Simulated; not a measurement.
# Ag2Mn2S4, a composed functional: a self-consistent calculation at fixed positions

Program: an electronic-structure code (development build), plane waves with its own PAW datasets. The cell is a known structure type with other elements put in, then strained and with its atoms displaced. It was generated, and needn't be a real material.

## Input

Lengths are in Å, energies in eV and positions fractional. Keys for the starting density, mixing and convergence are left out.

```yaml
crystal:
  lattice:
    - [0.005008, 5.605394, 0.024937]
    - [5.625028, 0.005008, 0.014498]
    - [2.800734, 2.780631, -5.471723]
  atoms:
    - { symbol: Ag, position: [0.972482, 0.990072, 0.014322] }
    - { symbol: Ag, position: [0.73739, 0.250334, 0.501312] }
    - { symbol: Mn, position: [0.517508, 0.512626, 0.992642] }
    - { symbol: Mn, position: [0.245251, 0.762364, 0.49136] }
    - { symbol: S, position: [0.369681, 0.408372, 0.737308] }
    - { symbol: S, position: [0.623144, 0.092165, 0.265215] }
    - { symbol: S, position: [0.895314, 0.874286, 0.750122] }
    - { symbol: S, position: [0.136013, 0.672552, 0.237176] }
kpoints:
  mp_grid: { grid: [4, 4, 4], shift: [0.0, 0.5, 0.5] }
magnetization:
  spin_polarized: false
scf:
  occupations: { method: fermi_dirac }
  lower_state_search: "off"
hamiltonian:
  pseudopotentials: { kind: paw }
  xc:
    exchange: { pbe: { weight: 1.0, kappa: 0.766, mu: 0.1104 } }
    correlation: lyp
basis:
  ecutwfc: 420
```

## Result

- Free energy: -26238.2794 eV per cell, -3279.7849 eV per atom (its zero depends on the PAW datasets)
- Energy extrapolated to zero smearing: -26238.1067 eV per cell
- Valence electrons: 92
- k-points at the start of the run: 32
- Spin: not polarised

Electrons near each atom are the smooth valence density's integral over a sphere (radii in Å: Ag 1.40, Mn 1.40, S 1.32). The spheres may overlap, only waves up to 11 Å⁻¹ are summed, and the values aren't ionic charges.

| Atom | Electrons |
|---|---|
| Ag 1 | 18.38 |
| Ag 2 | 18.10 |
| Mn 3 | 14.10 |
| Mn 4 | 14.55 |
| S 5 | 5.30 |
| S 6 | 5.45 |
| S 7 | 5.41 |
| S 8 | 5.39 |

Long-wave Fourier components of the smooth valence density, as its integral over the cell times exp(-iG·r), in electrons:

| h k l | d, Å | Re | Im |
|---|---|---|---|
| 0 0 1 | 5.491 | -0.55 | -1.42 |
| 0 1 0 | 5.017 | 5.29 | 0.97 |
| 1 0 0 | 5.011 | 2.41 | 6.63 |
| 0 1 1 | 4.996 | 3.67 | 1.77 |
| 1 0 1 | 4.975 | 4.36 | -0.70 |
| 1 1 1 | 3.974 | -0.42 | -0.43 |
| 1 -1 0 | 3.967 | -0.01 | -0.92 |
| 1 1 0 | 3.235 | 48.7 | 12.9 |
| 1 -1 -1 | 3.220 | 47.8 | -7.98 |
| 1 -1 1 | 3.212 | 47.1 | 14.3 |
| 1 1 2 | 3.204 | 46.7 | -10.3 |
| 1 0 -1 | 3.078 | 3.71 | 2.05 |
| 0 1 -1 | 3.075 | 0.21 | 7.53 |
| 0 1 2 | 3.061 | 1.44 | -4.40 |

This state isn't known to be the ground state.
